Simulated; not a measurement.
# Rh4Si4Ti4, a composed functional: a self-consistent calculation at fixed positions

Program: an electronic-structure code (development build), plane waves with its own PAW datasets. The cell is a known structure type with other elements put in, at an estimated volume. It was generated, and needn't be a real material.

## Input

Lengths are in Å, energies in eV and positions fractional. Keys for the starting density, mixing and convergence are left out.

```yaml
crystal:
  lattice:
    - [6.336131, 0.0, 0.0]
    - [0.0, 7.231562, 0.0]
    - [0.0, 0.0, 3.781851]
  atoms:
    - { symbol: Rh, position: [0.142, 0.5609, 0.25] }
    - { symbol: Rh, position: [0.858, 0.4391, 0.75] }
    - { symbol: Rh, position: [0.642, 0.9391, 0.25] }
    - { symbol: Rh, position: [0.358, 0.0609, 0.75] }
    - { symbol: Si, position: [0.7651, 0.6229, 0.25] }
    - { symbol: Si, position: [0.2349, 0.3771, 0.75] }
    - { symbol: Si, position: [0.2651, 0.8771, 0.25] }
    - { symbol: Si, position: [0.7349, 0.1229, 0.75] }
    - { symbol: Ti, position: [0.0212, 0.1803, 0.25] }
    - { symbol: Ti, position: [0.9788, 0.8197, 0.75] }
    - { symbol: Ti, position: [0.5212, 0.3197, 0.25] }
    - { symbol: Ti, position: [0.4788, 0.6803, 0.75] }
kpoints:
  mp_grid: { grid: [3, 3, 5], shift: [0.5, 0.5, 0.0] }
magnetization:
  spin_polarized: false
scf:
  occupations: { method: cold, width: 0.0533 }
  lower_state_search: "off"
hamiltonian:
  pseudopotentials: { kind: paw }
  xc: { exchange: r2scan, correlation: pbe }
basis:
  ecutwfc: 500
```

## Result

- Free energy: -38243.6677 eV per cell, -3186.9723 eV per atom (its zero depends on the PAW datasets)
- Energy extrapolated to zero smearing: -38243.6640 eV per cell
- Valence electrons: 132
- k-points at the start of the run: 12
- Spin: not polarised

Electrons near each atom are the smooth valence density's integral over a sphere (radii in Å: Rh 1.40, Si 1.40, Ti 1.40). The spheres may overlap, only waves up to 11 Å⁻¹ are summed, and the values aren't ionic charges.

| Atom | Electrons |
|---|---|
| Rh 1 | 16.69 |
| Rh 2 | 16.69 |
| Rh 3 | 16.69 |
| Rh 4 | 16.69 |
| Si 5 | 4.02 |
| Si 6 | 4.02 |
| Si 7 | 4.02 |
| Si 8 | 4.02 |
| Ti 9 | 10.84 |
| Ti 10 | 10.84 |
| Ti 11 | 10.84 |
| Ti 12 | 10.84 |

Long-wave Fourier components of the smooth valence density, as its integral over the cell times exp(-iG·r), in electrons:

| h k l | d, Å | Re | Im |
|---|---|---|---|
| 1 1 0 | 4.766 | -17.2 | 0.00 |
| 1 -1 0 | 4.766 | -17.2 | 0.00 |
| 0 2 0 | 3.616 | 14.4 | 0.00 |
| 0 1 1 | 3.351 | -6.97 | 0.00 |
| 0 1 -1 | 3.351 | 6.97 | 0.00 |
| 2 0 0 | 3.168 | 14.6 | 0.00 |
| 1 2 0 | 3.140 | -22.1 | 0.00 |
| 1 -2 0 | 3.140 | 22.1 | 0.00 |
| 1 1 1 | 2.962 | 26.0 | 0.00 |
| 1 1 -1 | 2.962 | -26.0 | 0.00 |
| 1 -1 1 | 2.962 | 26.0 | 0.00 |
| 1 -1 -1 | 2.962 | -26.0 | 0.00 |
| 2 1 0 | 2.902 | 7.98 | 0.00 |
| 2 -1 0 | 2.902 | -7.98 | 0.00 |

This state isn't known to be the ground state.
